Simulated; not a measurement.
# OsRb2Br6, PBE: a self-consistent calculation at fixed positions

Program: an electronic-structure code (development build), plane waves with its own PAW datasets. The cell is a known structure type with other elements put in, then strained and with its atoms displaced. It was generated, and needn't be a real material.

## Input

Lengths are in Å, energies in eV and positions fractional. Keys for the starting density, mixing and convergence are left out.

```yaml
crystal:
  lattice:
    - [7.9e-05, 5.184393, 5.224272]
    - [5.193796, 0.011965, 5.212386]
    - [5.178966, 5.157676, 0.026796]
  atoms:
    - { symbol: Os, position: [0.992634, 0.002875, 0.999542] }
    - { symbol: Rb, position: [0.259813, 0.244564, 0.239449] }
    - { symbol: Rb, position: [0.746695, 0.7399, 0.763481] }
    - { symbol: Br, position: [0.238278, 0.761051, 0.768005] }
    - { symbol: Br, position: [0.756951, 0.235744, 0.766137] }
    - { symbol: Br, position: [0.759067, 0.23389, 0.241478] }
    - { symbol: Br, position: [0.233411, 0.759541, 0.243879] }
    - { symbol: Br, position: [0.757347, 0.754102, 0.243821] }
    - { symbol: Br, position: [0.241186, 0.245002, 0.753219] }
kpoints:
  mp_grid: { grid: [3, 3, 3], shift: [0.5, 0.0, 0.5] }
magnetization:
  spin_polarized: false
scf:
  occupations: { method: fermi_dirac }
  lower_state_search: "off"
hamiltonian:
  pseudopotentials: { kind: paw }
  xc: pbe
basis:
  ecutwfc: 420
```

## Result

- Free energy: -34626.3473 eV per cell, -3847.3719 eV per atom (its zero depends on the PAW datasets)
- Energy extrapolated to zero smearing: -34626.2041 eV per cell
- Valence electrons: 76
- k-points at the start of the run: 14
- Spin: not polarised

Electrons near each atom are the smooth valence density's integral over a sphere (radii in Å: Os 1.40, Rb 1.40, Br 1.40). The spheres may overlap, only waves up to 11 Å⁻¹ are summed, and the values aren't ionic charges.

| Atom | Electrons |
|---|---|
| Os 1 | 14.78 |
| Rb 2 | 7.44 |
| Rb 3 | 7.44 |
| Br 4 | 6.13 |
| Br 5 | 6.15 |
| Br 6 | 6.13 |
| Br 7 | 6.11 |
| Br 8 | 6.10 |
| Br 9 | 6.09 |

Long-wave Fourier components of the smooth valence density, as its integral over the cell times exp(-iG·r), in electrons:

| h k l | d, Å | Re | Im |
|---|---|---|---|
| 1 0 0 | 6.002 | 15.1 | 0.64 |
| 1 1 1 | 6.002 | 15.8 | 0.40 |
| 0 1 0 | 5.984 | 15.5 | -0.21 |
| 0 0 1 | 5.961 | 16.7 | -0.04 |
| 1 1 0 | 5.205 | 10.1 | 0.64 |
| 0 1 1 | 5.186 | 10.3 | -0.63 |
| 1 0 1 | 5.165 | 10.2 | 0.97 |
| 2 1 1 | 3.680 | 13.2 | 0.34 |
| 1 2 1 | 3.679 | 13.3 | 0.83 |
| 1 0 -1 | 3.668 | 13.1 | 0.56 |
| 1 -1 0 | 3.665 | 13.3 | -0.07 |
| 1 1 2 | 3.655 | 13.3 | 1.07 |
| 0 1 -1 | 3.653 | 13.1 | 0.41 |
| 2 2 1 | 3.143 | 9.47 | 0.56 |

This state isn't known to be the ground state.
